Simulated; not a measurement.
# Bi4Li4F16, a composed functional: a self-consistent calculation at fixed positions

Program: an electronic-structure code (development build), plane waves with its own PAW datasets. The cell is strained, with displaced atoms. It was generated, and needn't be a real material.

## Input

Lengths are in Å, energies in eV and positions fractional. Keys for the starting density, mixing and convergence are left out.

```yaml
crystal:
  lattice:
    - [-2.709509, 7.953719, 5.523735]
    - [5.331783, -0.054063, 0.035103]
    - [2.601384, 2.661005, -5.588094]
  atoms:
    - { symbol: Bi, position: [0.994514, 0.014939, 0.001716] }
    - { symbol: Bi, position: [0.497046, 0.028922, 0.495564] }
    - { symbol: Bi, position: [0.377343, 0.276066, 0.863593] }
    - { symbol: Bi, position: [0.896204, 0.256338, 0.374304] }
    - { symbol: Li, position: [0.25265, 0.500241, 0.257736] }
    - { symbol: Li, position: [0.754082, 0.515165, 0.756827] }
    - { symbol: Li, position: [0.140363, 0.761628, 0.631584] }
    - { symbol: Li, position: [0.631269, 0.750582, 0.120668] }
    - { symbol: F, position: [0.155385, 0.37501, 0.837063] }
    - { symbol: F, position: [0.653217, 0.437357, 0.323239] }
    - { symbol: F, position: [0.066463, 0.263791, 0.253107] }
    - { symbol: F, position: [0.565141, 0.272269, 0.723532] }
    - { symbol: F, position: [0.000569, 0.984115, 0.646066] }
    - { symbol: F, position: [0.528195, 0.937801, 0.160233] }
    - { symbol: F, position: [0.340197, 0.555314, 0.497663] }
    - { symbol: F, position: [0.839063, 0.527514, 0.010601] }
    - { symbol: F, position: [0.225023, 0.819877, 0.084414] }
    - { symbol: F, position: [0.703106, 0.873865, 0.568408] }
    - { symbol: F, position: [0.295215, 0.020371, 0.651218] }
    - { symbol: F, position: [0.802347, 0.965731, 0.159316] }
    - { symbol: F, position: [0.357555, 0.331973, 0.209965] }
    - { symbol: F, position: [0.862684, 0.331751, 0.701024] }
    - { symbol: F, position: [0.029291, 0.65203, 0.387021] }
    - { symbol: F, position: [0.524903, 0.703768, 0.868482] }
kpoints:
  mp_grid: { grid: [2, 4, 3], shift: [0.5, 0.0, 0.5] }
magnetization:
  spin_polarized: false
scf:
  occupations: { method: gaussian, width: 0.2933 }
  lower_state_search: "off"
hamiltonian:
  pseudopotentials: { kind: paw }
  xc: { exchange: r2scan, correlation: pbe }
basis:
  ecutwfc: 500
```

## Result

- Free energy: -63432.2905 eV per cell, -2643.0121 eV per atom (its zero depends on the PAW datasets)
- Energy extrapolated to zero smearing: -63432.2905 eV per cell
- Valence electrons: 184
- k-points at the start of the run: 12
- Spin: not polarised

Electrons near each atom are the smooth valence density's integral over a sphere (radii in Å: Bi 1.40, Li 1.40, F 0.96). The spheres may overlap, only waves up to 11 Å⁻¹ are summed, and the values aren't ionic charges.

| Atom | Electrons |
|---|---|
| Bi 1 | 12.33 |
| Bi 2 | 12.38 |
| Bi 3 | 12.41 |
| Bi 4 | 12.68 |
| Li 5 | 5.24 |
| Li 6 | 4.09 |
| Li 7 | 3.48 |
| Li 8 | 4.94 |
| F 9 | 6.76 |
| F 10 | 6.75 |
| F 11 | 6.81 |
| F 12 | 6.77 |
| F 13 | 6.79 |
| F 14 | 6.73 |
| F 15 | 6.76 |
| F 16 | 6.76 |
| F 17 | 6.73 |
| F 18 | 6.74 |
| F 19 | 6.79 |
| F 20 | 6.76 |
| F 21 | 6.76 |
| F 22 | 6.74 |
| F 23 | 6.77 |
| F 24 | 6.75 |

Long-wave Fourier components of the smooth valence density, as the integral over the cell of the density times exp(-iG·r), in electrons:

| h k l | d, Å | Re | Im |
|---|---|---|---|
| 1 0 0 | 9.543 | 0.23 | -0.53 |
| 0 0 1 | 6.133 | -3.21 | -1.63 |
| 1 0 -1 | 5.589 | -1.39 | 4.32 |
| 0 1 0 | 4.836 | 11.0 | -22.2 |
| 1 0 1 | 4.816 | 12.8 | -16.0 |
| 1 -1 -1 | 4.787 | 9.83 | -11.2 |
| 2 0 0 | 4.771 | 18.4 | 16.4 |
| 1 -1 0 | 4.712 | 3.19 | 6.91 |
| 0 1 1 | 4.617 | 3.30 | 6.00 |
| 2 0 -1 | 4.103 | -2.21 | 1.06 |
| 2 -1 -1 | 4.005 | -2.02 | -3.51 |
| 1 1 0 | 4.002 | -2.90 | -2.06 |
| 2 -1 0 | 3.799 | -1.44 | 3.42 |
| 1 1 1 | 3.723 | 1.98 | -4.98 |

This state isn't known to be the ground state.
